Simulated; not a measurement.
# O2S2La2Fe2, LDA: a self-consistent calculation at fixed positions

Program: an electronic-structure code (development build), plane waves with its own PAW datasets. The cell is a known structure type with other elements put in, then strained and with its atoms displaced. It was generated, and needn't be a real material.

## Input

Lengths are in Å, energies in eV and positions fractional. Keys for the starting density, mixing and convergence are left out.

```yaml
crystal:
  lattice:
    - [3.966358, -0.136995, -0.08754]
    - [-0.136995, 4.062393, 0.030046]
    - [-0.186578, 0.064038, 8.50532]
  atoms:
    - { symbol: O, position: [0.254038, 0.757314, 0.995908] }
    - { symbol: O, position: [0.75217, 0.248934, 0.99182] }
    - { symbol: S, position: [0.255576, 0.255934, 0.656369] }
    - { symbol: S, position: [0.73644, 0.732586, 0.336463] }
    - { symbol: La, position: [0.242318, 0.247117, 0.152814] }
    - { symbol: La, position: [0.733951, 0.760301, 0.856322] }
    - { symbol: Fe, position: [0.257439, 0.76869, 0.502388], spin: 4, spin_axis: [-0.89782, -0.10045, -0.42876] }
    - { symbol: Fe, position: [0.758718, 0.24599, 0.496732], spin: 4, spin_axis: [-0.01607, 0.04221, -0.99898] }
kpoints:
  mp_grid: { grid: [5, 5, 2], shift: [0.5, 0.0, 0.0] }
magnetization:
  noncollinear: true
  spin_orbit: false
scf:
  occupations: { method: fermi_dirac }
hamiltonian:
  pseudopotentials: { kind: paw }
  xc: lda
basis:
  ecutwfc: 420
```

## Result

- Free energy: -23852.2804 eV per cell, -2981.5351 eV per atom (its zero depends on the PAW datasets)
- Energy extrapolated to zero smearing: -23852.2205 eV per cell
- Valence electrons: 78
- k-points at the start of the run: 26
- Spin: spinor wavefunctions
- Total spin moment of the cell: about (-3.1, -0.2, -5.0) μB

Electrons near each atom are the smooth valence density's integral over a sphere (radii in Å: O 0.95, S 1.32, La 1.40, Fe 1.40). The spheres may overlap, only waves up to 11 Å⁻¹ are summed, and the values aren't ionic charges. The spin moments are the program's own, under a smooth weight round each atom that overlaps its neighbours', so an atom can show some of a neighbour's spin and they needn't add up to the total.

| Atom | Electrons | Spin moment (x, y, z), μB |
|---|---|---|
| O 1 | 5.69 | 0.00, 0.00, -0.01 |
| O 2 | 5.69 | 0.00, 0.00, -0.01 |
| S 3 | 5.45 | -0.09, -0.01, -0.15 |
| S 4 | 5.43 | -0.09, -0.01, -0.14 |
| La 5 | 8.26 | 0.00, 0.00, 0.00 |
| La 6 | 8.36 | 0.00, 0.00, 0.00 |
| Fe 7 | 15.56 | -1.40, -0.09, -2.23 |
| Fe 8 | 15.58 | -1.39, -0.09, -2.23 |

Long-wave Fourier components of the smooth valence density, as its integral over the cell times exp(-iG·r), in electrons:

| h k l | d, Å | Re | Im |
|---|---|---|---|
| 0 0 1 | 8.499 | -13.3 | -0.07 |
| 0 0 2 | 4.249 | 30.2 | 1.06 |
| 0 1 0 | 4.055 | 2.10 | -0.11 |
| 1 0 0 | 3.957 | -0.75 | -0.02 |
| 0 1 1 | 3.678 | -4.15 | 0.93 |
| 1 0 -1 | 3.648 | 2.34 | 0.89 |
| 0 1 -1 | 3.642 | 2.10 | 0.04 |
| 1 0 1 | 3.529 | -2.46 | -0.12 |
| 1 0 -2 | 2.960 | 13.4 | 0.83 |
| 0 1 2 | 2.952 | -9.09 | 0.17 |
| 1 -1 0 | 2.933 | -18.6 | 0.81 |
| 0 1 -2 | 2.915 | 12.7 | 0.15 |
| 1 0 2 | 2.835 | -12.0 | -0.40 |
| 0 0 3 | 2.833 | -15.6 | 1.74 |

This state isn't known to be the ground state.
